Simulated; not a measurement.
# CLa3In, a composed functional: a self-consistent calculation at fixed positions

Program: an electronic-structure code (development build), plane waves with its own PAW datasets. The cell is a known structure type with other elements put in, then strained and with its atoms displaced. It was generated, and needn't be a real material.

## Input

Lengths are in Å, energies in eV and positions fractional. Keys for the starting density, mixing and convergence are left out.

```yaml
crystal:
  lattice:
    - [5.282722, -0.000987, -0.001938]
    - [-0.000987, 5.263009, -0.015195]
    - [-0.001938, -0.015195, 5.27583]
  atoms:
    - { symbol: C, position: [0.50848, 0.519067, 0.499554] }
    - { symbol: La, position: [0.496076, 0.506131, 0.007334] }
    - { symbol: La, position: [0.008074, 0.515983, 0.48812] }
    - { symbol: La, position: [0.501345, 0.999125, 0.506878] }
    - { symbol: In, position: [0.992158, 0.001245, 0.003702] }
kpoints:
  mp_grid: { grid: [4, 4, 4], shift: [0.5, 0.5, 0.0] }
magnetization:
  spin_polarized: false
scf:
  occupations: { method: methfessel_paxton, width: 0.0345 }
  lower_state_search: "off"
hamiltonian:
  pseudopotentials: { kind: paw }
  xc: { exchange: { rpw86: 0.84, slater: 0.16 }, correlation: lyp }
basis:
  ecutwfc: 420
```

## Result

- Free energy: -24619.1170 eV per cell, -4923.8234 eV per atom (its zero depends on the PAW datasets)
- Energy extrapolated to zero smearing: -24619.1171 eV per cell
- Valence electrons: 50
- k-points at the start of the run: 32
- Spin: not polarised

Electrons near each atom are the smooth valence density's integral over a sphere (radii in Å: C 1.06, La 1.40, In 1.40). The spheres may overlap, only waves up to 11 Å⁻¹ are summed, and the values aren't ionic charges.

| Atom | Electrons |
|---|---|
| C 1 | 3.69 |
| La 2 | 8.25 |
| La 3 | 8.24 |
| La 4 | 8.25 |
| In 5 | 11.50 |

Long-wave Fourier components of the smooth valence density, as the integral over the cell of the density times exp(-iG·r), in electrons:

| h k l | d, Å | Re | Im |
|---|---|---|---|
| 1 0 0 | 5.283 | -0.40 | 0.22 |
| 0 0 1 | 5.276 | -0.37 | -0.86 |
| 0 1 0 | 5.263 | -0.30 | 1.47 |
| 0 1 -1 | 3.737 | 6.54 | -1.52 |
| 1 0 -1 | 3.734 | 6.66 | 0.95 |
| 1 0 1 | 3.732 | 6.63 | -0.21 |
| 1 -1 0 | 3.729 | 6.61 | 0.89 |
| 1 1 0 | 3.728 | 6.66 | 0.58 |
| 0 1 1 | 3.715 | 6.61 | -0.13 |
| 1 1 -1 | 3.051 | 17.3 | 0.35 |
| 1 -1 1 | 3.050 | 17.3 | 0.40 |
| 1 -1 -1 | 3.040 | 17.3 | 0.90 |
| 1 1 1 | 3.038 | 17.3 | -0.16 |
| 2 0 0 | 2.641 | 18.2 | 0.21 |

This state isn't known to be the ground state.
